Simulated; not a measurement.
# ZnAsO6Sr2, a composed functional: a self-consistent calculation at fixed positions

Program: an electronic-structure code (development build), plane waves with its own PAW datasets. The cell is a known structure type with other elements put in, at an estimated volume. It was generated, and needn't be a real material.

## Input

Lengths are in Å, energies in eV and positions fractional. Keys for the starting density, mixing and convergence are left out.

```yaml
crystal:
  lattice:
    - [0.0, 4.060649, 4.060649]
    - [4.060649, 0.0, 4.060649]
    - [4.060649, 4.060649, 0.0]
  atoms:
    - { symbol: Zn, position: [0.5, 0.5, 0.5] }
    - { symbol: As, position: [0.0, 0.0, 0.0] }
    - { symbol: O, position: [0.725, 0.275, 0.275] }
    - { symbol: O, position: [0.275, 0.725, 0.275] }
    - { symbol: O, position: [0.275, 0.725, 0.725] }
    - { symbol: O, position: [0.725, 0.275, 0.725] }
    - { symbol: O, position: [0.275, 0.275, 0.725] }
    - { symbol: O, position: [0.725, 0.725, 0.275] }
    - { symbol: Sr, position: [0.25, 0.25, 0.25] }
    - { symbol: Sr, position: [0.75, 0.75, 0.75] }
kpoints:
  mp_grid: { grid: [2, 2, 2], shift: [0, 0, 0] }
magnetization:
  spin_polarized: false
scf:
  occupations: { method: fermi_dirac }
hamiltonian:
  pseudopotentials: { kind: paw }
  xc:
    exchange: pbe
    correlation: pbe
    exx: [{ coeff: 0.231, omega: 0.695 }, { coeff: 0.082 }]
basis:
  ecutwfc: 420
```

## Result

The hybrid ran on the mesh above. Its free energy and density were then corrected to a 4×4×4 mesh, by adding the change that a PBE run showed between the two meshes.

- Free energy: -18668.5573 eV per cell, -1866.8557 eV per atom (its zero depends on the PAW datasets)
- Valence electrons: 83
- k-points at the start of the run: 3
- Spin: not polarised

Electrons near each atom are the smooth valence density's integral over a sphere (radii in Å: Zn 1.40, As 1.40, O 0.95, Sr 1.40). The spheres may overlap, only waves up to 11 Å⁻¹ are summed, and the values aren't ionic charges.

| Atom | Electrons |
|---|---|
| Zn 1 | 13.54 |
| As 2 | 13.58 |
| O 3 | 5.60 |
| O 4 | 5.60 |
| O 5 | 5.60 |
| O 6 | 5.60 |
| O 7 | 5.60 |
| O 8 | 5.60 |
| Sr 9 | 7.97 |
| Sr 10 | 7.97 |

Long-wave Fourier components of the smooth valence density, as its integral over the cell times exp(-iG·r), in electrons:

| h k l | d, Å | Re | Im |
|---|---|---|---|
| 0 0 1 | 4.689 | -2.91 | 0.00 |
| 0 1 0 | 4.689 | -2.91 | 0.00 |
| 1 0 0 | 4.689 | -2.91 | 0.00 |
| 1 1 1 | 4.689 | -2.91 | 0.00 |
| 0 1 1 | 4.061 | 19.4 | 0.00 |
| 1 0 1 | 4.061 | 19.4 | 0.00 |
| 1 1 0 | 4.061 | 19.4 | 0.00 |
| 1 2 1 | 2.871 | 18.3 | 0.00 |
| 2 1 1 | 2.871 | 18.3 | 0.00 |
| 0 1 -1 | 2.871 | 18.3 | 0.00 |
| 1 0 -1 | 2.871 | 18.3 | 0.00 |
| 1 1 2 | 2.871 | 18.3 | 0.00 |
| 1 -1 0 | 2.871 | 18.3 | 0.00 |
| 0 1 2 | 2.449 | 2.29 | 0.00 |

This state isn't known to be the ground state.
